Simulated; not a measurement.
# Li2In2Te4, HSE06: a self-consistent calculation at fixed positions

Program: an electronic-structure code (development build), plane waves with its own PAW datasets. The cell is a known structure type with other elements put in, at an estimated volume. It was generated, and needn't be a real material.

## Input

Lengths are in Å, energies in eV and positions fractional. Keys for the starting density, mixing and convergence are left out.

```yaml
crystal:
  lattice:
    - [-4.0784, 4.0784, 3.55942]
    - [4.0784, -4.0784, 3.55942]
    - [4.0784, 4.0784, -3.55942]
  atoms:
    - { symbol: Li, position: [0.25, 0.25, 0.0] }
    - { symbol: Li, position: [0.75, 0.75, 0.0] }
    - { symbol: In, position: [0.75, 0.25, 0.5] }
    - { symbol: In, position: [0.25, 0.75, 0.5] }
    - { symbol: Te, position: [0.68, 0.18, 0.86] }
    - { symbol: Te, position: [0.18, 0.32, 0.5] }
    - { symbol: Te, position: [0.32, 0.82, 0.14] }
    - { symbol: Te, position: [0.82, 0.68, 0.5] }
kpoints:
  mp_grid: { grid: [2, 2, 2], shift: [0, 0, 0] }
magnetization:
  spin_polarized: false
scf:
  occupations: { method: fermi_dirac }
hamiltonian:
  pseudopotentials: { kind: paw }
  xc: hse06
basis:
  ecutwfc: 420
```

## Result

The hybrid ran on the mesh above. Its free energy and density were then corrected to a 4×4×3 mesh, by adding the change that a PBE run showed between the two meshes.

- Free energy: -39554.9236 eV per cell, -4944.3654 eV per atom (its zero depends on the PAW datasets)
- Valence electrons: 96
- k-points at the start of the run: 4
- Spin: not polarised

Electrons near each atom are the smooth valence density's integral over a sphere (radii in Å: Li 1.40, In 1.40, Te 1.40). The spheres may overlap, only waves up to 11 Å⁻¹ are summed, and the values aren't ionic charges.

| Atom | Electrons |
|---|---|
| Li 1 | 2.20 |
| Li 2 | 2.20 |
| In 3 | 11.53 |
| In 4 | 11.53 |
| Te 5 | 14.18 |
| Te 6 | 14.18 |
| Te 7 | 14.18 |
| Te 8 | 14.18 |

Long-wave Fourier components of the smooth valence density, as the integral over the cell of the density times exp(-iG·r), in electrons:

| h k l | d, Å | Re | Im |
|---|---|---|---|
| 0 0 1 | 5.768 | -26.9 | 0.00 |
| 1 -1 0 | 5.768 | -26.9 | 0.00 |
| 1 -1 1 | 4.078 | -7.16 | 0.00 |
| 1 -1 -1 | 4.078 | -7.16 | 0.00 |
| 1 1 -1 | 3.559 | 22.4 | 0.00 |
| 0 1 1 | 3.246 | 28.1 | 0.00 |
| 0 1 -2 | 3.246 | -28.1 | 0.00 |
| 1 0 1 | 3.246 | -28.1 | 0.00 |
| 1 0 -2 | 3.246 | 28.1 | 0.00 |
| 1 -2 0 | 3.246 | -28.1 | 0.00 |
| 1 -2 1 | 3.246 | 28.1 | 0.00 |
| 2 -1 0 | 3.246 | 28.1 | 0.00 |
| 2 -1 -1 | 3.246 | -28.1 | 0.00 |
| 0 2 -1 | 3.029 | 4.83 | 0.00 |

This state isn't known to be the ground state.
